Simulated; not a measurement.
# Zn2Os4O8, PBE: a self-consistent calculation at fixed positions

Program: an electronic-structure code (development build), plane waves with its own PAW datasets. The cell is a known structure type with other elements put in, then strained and with its atoms displaced. It was generated, and needn't be a real material.

## Input

Lengths are in Å, energies in eV and positions fractional. Keys for the starting density, mixing and convergence are left out.

```yaml
crystal:
  lattice:
    - [1.3e-05, 4.284289, 4.284236]
    - [4.284212, -2.6e-05, 4.284276]
    - [4.284205, 4.284322, -1.9e-05]
  atoms:
    - { symbol: Zn, position: [0.114686, 0.137761, 0.101772] }
    - { symbol: Zn, position: [0.885041, 0.88824, 0.857955] }
    - { symbol: Os, position: [0.468964, 0.527216, 0.512703] }
    - { symbol: Os, position: [0.960408, 0.517851, 0.520579] }
    - { symbol: Os, position: [0.509219, 0.495495, 0.026895] }
    - { symbol: Os, position: [0.482699, 0.023515, 0.511466] }
    - { symbol: O, position: [0.264016, 0.224832, 0.280932] }
    - { symbol: O, position: [0.273002, 0.760338, 0.709501] }
    - { symbol: O, position: [0.251043, 0.263019, 0.703829] }
    - { symbol: O, position: [0.751942, 0.269151, 0.701702] }
    - { symbol: O, position: [0.699366, 0.247367, 0.25146] }
    - { symbol: O, position: [0.764691, 0.708271, 0.722398] }
    - { symbol: O, position: [0.250074, 0.689726, 0.28514] }
    - { symbol: O, position: [0.762881, 0.751532, 0.280284] }
kpoints:
  mp_grid: { grid: [4, 4, 4], shift: [0.0, 0.0, 0.0] }
magnetization:
  spin_polarized: false
scf:
  occupations: { method: fermi_dirac }
  lower_state_search: "off"
hamiltonian:
  pseudopotentials: { kind: paw }
  xc: pbe
basis:
  ecutwfc: 420
```

## Result

- Free energy: -56697.5483 eV per cell, -4049.8249 eV per atom (its zero depends on the PAW datasets)
- Energy extrapolated to zero smearing: -56697.3350 eV per cell
- Valence electrons: 136
- k-points at the start of the run: 36
- Spin: not polarised

Electrons near each atom are the smooth valence density's integral over a sphere (radii in Å: Zn 1.40, Os 1.40, O 0.95). The spheres may overlap, only waves up to 11 Å⁻¹ are summed, and the values aren't ionic charges.

| Atom | Electrons |
|---|---|
| Zn 1 | 11.40 |
| Zn 2 | 11.68 |
| Os 3 | 15.47 |
| Os 4 | 16.26 |
| Os 5 | 15.45 |
| Os 6 | 15.79 |
| O 7 | 5.73 |
| O 8 | 5.84 |
| O 9 | 5.87 |
| O 10 | 5.77 |
| O 11 | 5.93 |
| O 12 | 6.01 |
| O 13 | 5.84 |
| O 14 | 5.77 |

Long-wave Fourier components of the smooth valence density, as its integral over the cell times exp(-iG·r), in electrons:

| h k l | d, Å | Re | Im |
|---|---|---|---|
| 0 1 0 | 4.947 | -13.9 | -0.30 |
| 0 0 1 | 4.947 | -19.4 | 2.83 |
| 1 1 1 | 4.947 | 18.3 | -3.15 |
| 1 0 0 | 4.947 | -12.1 | -0.23 |
| 1 0 1 | 4.284 | 1.76 | 6.10 |
| 1 1 0 | 4.284 | 0.70 | 0.19 |
| 0 1 1 | 4.284 | 0.29 | -2.67 |
| 0 1 -1 | 3.030 | 17.5 | -4.44 |
| 1 1 2 | 3.029 | -17.8 | -8.20 |
| 2 1 1 | 3.029 | -17.3 | 6.91 |
| 1 -1 0 | 3.029 | 17.2 | -4.07 |
| 1 2 1 | 3.029 | -18.0 | 3.26 |
| 1 0 -1 | 3.029 | 17.1 | -2.36 |
| 1 -1 1 | 2.583 | 26.6 | 1.09 |

This state isn't known to be the ground state.
